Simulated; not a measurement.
# HfF6Rb2, r2SCAN: a self-consistent calculation at fixed positions

Program: an electronic-structure code (development build), plane waves with its own PAW datasets. The cell is a slab in vacuum. It was generated, and needn't be a real material.

## Input

Lengths are in Å, energies in eV and positions fractional. Keys for the starting density, mixing and convergence are left out.

```yaml
crystal:
  lattice:
    - [4.834747, 0.0, 0.0]
    - [-0.037577, -6.114442, 0.0]
    - [0.0, 0.0, 15.247264]
  atoms:
    - { symbol: Hf, position: [0.007411, 0.916664, 0.031871] }
    - { symbol: F, position: [0.167192, 0.697155, 0.088477] }
    - { symbol: F, position: [0.255285, 0.247733, 0.092705] }
    - { symbol: F, position: [0.209578, 0.442808, 0.258399] }
    - { symbol: F, position: [0.772411, 0.691745, 0.314044] }
    - { symbol: F, position: [0.812338, 0.9972, 0.150589] }
    - { symbol: F, position: [0.780076, 0.198625, 0.319902] }
    - { symbol: Rb, position: [0.722229, 0.477862, 0.136678] }
    - { symbol: Rb, position: [0.383513, 0.978984, 0.258507] }
kpoints:
  mp_grid: { grid: [4, 3, 1], shift: [0.5, 0.5, 0.0] }
magnetization:
  spin_polarized: false
scf:
  occupations: { method: fermi_dirac }
  lower_state_search: "off"
hamiltonian:
  pseudopotentials: { kind: paw }
  xc: r2scan
basis:
  ecutwfc: 500
```

## Result

- Free energy: -27145.6896 eV per cell, -3016.1877 eV per atom (its zero depends on the PAW datasets)
- Energy extrapolated to zero smearing: -27145.4880 eV per cell
- Valence electrons: 86
- k-points at the start of the run: 6
- Spin: not polarised

Electrons near each atom are the smooth valence density's integral over a sphere (radii in Å: Hf 1.40, F 0.96, Rb 1.40). The spheres may overlap, only waves up to 11 Å⁻¹ are summed, and the values aren't ionic charges.

| Atom | Electrons |
|---|---|
| Hf 1 | 24.09 |
| F 2 | 6.84 |
| F 3 | 6.63 |
| F 4 | 6.51 |
| F 5 | 6.49 |
| F 6 | 6.67 |
| F 7 | 6.50 |
| Rb 8 | 7.47 |
| Rb 9 | 7.48 |

Long-wave Fourier components of the smooth valence density, as its integral over the cell times exp(-iG·r), in electrons:

| h k l | d, Å | Re | Im |
|---|---|---|---|
| 0 0 1 | 15.247 | 39.4 | -53.2 |
| 0 0 2 | 7.624 | 0.61 | -23.9 |
| 0 1 0 | 6.114 | 17.6 | 8.50 |
| 0 1 1 | 5.675 | 16.4 | 7.21 |
| 0 1 -1 | 5.675 | 17.0 | 13.7 |
| 0 0 3 | 5.082 | 18.9 | -13.8 |
| 1 0 0 | 4.835 | 24.5 | 1.46 |
| 0 1 2 | 4.770 | 18.3 | 5.71 |
| 0 1 -2 | 4.770 | 11.8 | 16.7 |
| 1 0 1 | 4.609 | 26.8 | -14.1 |
| 1 0 -1 | 4.609 | 19.0 | -2.30 |
| 1 0 2 | 4.083 | 12.2 | -17.1 |
| 1 0 -2 | 4.083 | 28.5 | 3.86 |
| 0 1 3 | 3.909 | 18.4 | 1.55 |

This state isn't known to be the ground state.
